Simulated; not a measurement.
# Sc5Pd4Si6, PBE: a self-consistent calculation at fixed positions

Program: an electronic-structure code (development build), plane waves with its own PAW datasets. The cell is strained, with displaced atoms. It was generated, and needn't be a real material.

## Input

Lengths are in Å, energies in eV and positions fractional. Keys for the starting density, mixing and convergence are left out.

```yaml
crystal:
  lattice:
    - [-2.133357, 4.928264, 6.722574]
    - [4.027483, -0.070418, -0.021674]
    - [1.965846, 4.800638, -6.681447]
  atoms:
    - { symbol: Sc, position: [0.994339, 0.996115, 0.99676] }
    - { symbol: Sc, position: [0.27251, 0.280809, 0.724018] }
    - { symbol: Sc, position: [0.720247, 0.712402, 0.270825] }
    - { symbol: Sc, position: [0.667275, 0.499307, 0.668203] }
    - { symbol: Sc, position: [0.326473, 0.496153, 0.327789] }
    - { symbol: Pd, position: [0.434514, 0.158105, 0.105665] }
    - { symbol: Pd, position: [0.895979, 0.160609, 0.561017] }
    - { symbol: Pd, position: [0.57165, 0.848744, 0.89359] }
    - { symbol: Pd, position: [0.099876, 0.832066, 0.435245] }
    - { symbol: Si, position: [0.735764, 0.352426, 0.025348] }
    - { symbol: Si, position: [0.980017, 0.341211, 0.275933] }
    - { symbol: Si, position: [0.269206, 0.643172, 0.979386] }
    - { symbol: Si, position: [0.018898, 0.64845, 0.732728] }
    - { symbol: Si, position: [0.417194, 0.916159, 0.589078] }
    - { symbol: Si, position: [0.59568, 0.087601, 0.411724] }
kpoints:
  mp_grid: { grid: [3, 5, 3], shift: [0.5, 0.0, 0.5] }
magnetization:
  spin_polarized: false
scf:
  occupations: { method: fermi_dirac }
  lower_state_search: "off"
hamiltonian:
  pseudopotentials: { kind: paw }
  xc: pbe
basis:
  ecutwfc: 420
```

## Result

- Free energy: -42399.3607 eV per cell, -2826.6240 eV per atom (its zero depends on the PAW datasets)
- Energy extrapolated to zero smearing: -42399.2765 eV per cell
- Valence electrons: 151
- k-points at the start of the run: 23
- Spin: not polarised

Electrons near each atom are the smooth valence density's integral over a sphere (radii in Å: Sc 1.40, Pd 1.40, Si 1.40). The spheres may overlap, only waves up to 11 Å⁻¹ are summed, and the values aren't ionic charges.

| Atom | Electrons |
|---|---|
| Sc 1 | 9.34 |
| Sc 2 | 9.55 |
| Sc 3 | 9.60 |
| Sc 4 | 9.57 |
| Sc 5 | 9.54 |
| Pd 6 | 17.44 |
| Pd 7 | 17.47 |
| Pd 8 | 17.45 |
| Pd 9 | 17.45 |
| Si 10 | 3.52 |
| Si 11 | 3.55 |
| Si 12 | 3.49 |
| Si 13 | 3.48 |
| Si 14 | 3.67 |
| Si 15 | 3.73 |

Long-wave Fourier components of the smooth valence density, as its integral over the cell times exp(-iG·r), in electrons:

| h k l | d, Å | Re | Im |
|---|---|---|---|
| 1 0 0 | 7.897 | -6.21 | 1.31 |
| 0 0 1 | 7.836 | -7.13 | -0.33 |
| 1 0 -1 | 6.691 | -21.5 | 0.31 |
| 1 0 1 | 4.862 | -37.0 | 0.40 |
| 2 0 -1 | 4.067 | 6.78 | 0.38 |
| 1 0 -2 | 4.042 | 11.7 | -0.51 |
| 2 0 0 | 3.949 | 12.3 | -0.94 |
| 0 0 2 | 3.918 | 12.3 | 0.20 |
| 1 -1 -1 | 3.866 | 15.4 | -0.26 |
| 0 1 0 | 3.844 | 17.4 | -0.24 |
| 1 -1 0 | 3.766 | 13.7 | 0.40 |
| 0 1 1 | 3.675 | 14.8 | 1.00 |
| 2 0 -2 | 3.345 | -1.92 | 1.16 |
| 2 -1 -1 | 3.300 | 2.51 | 0.36 |

This state isn't known to be the ground state.
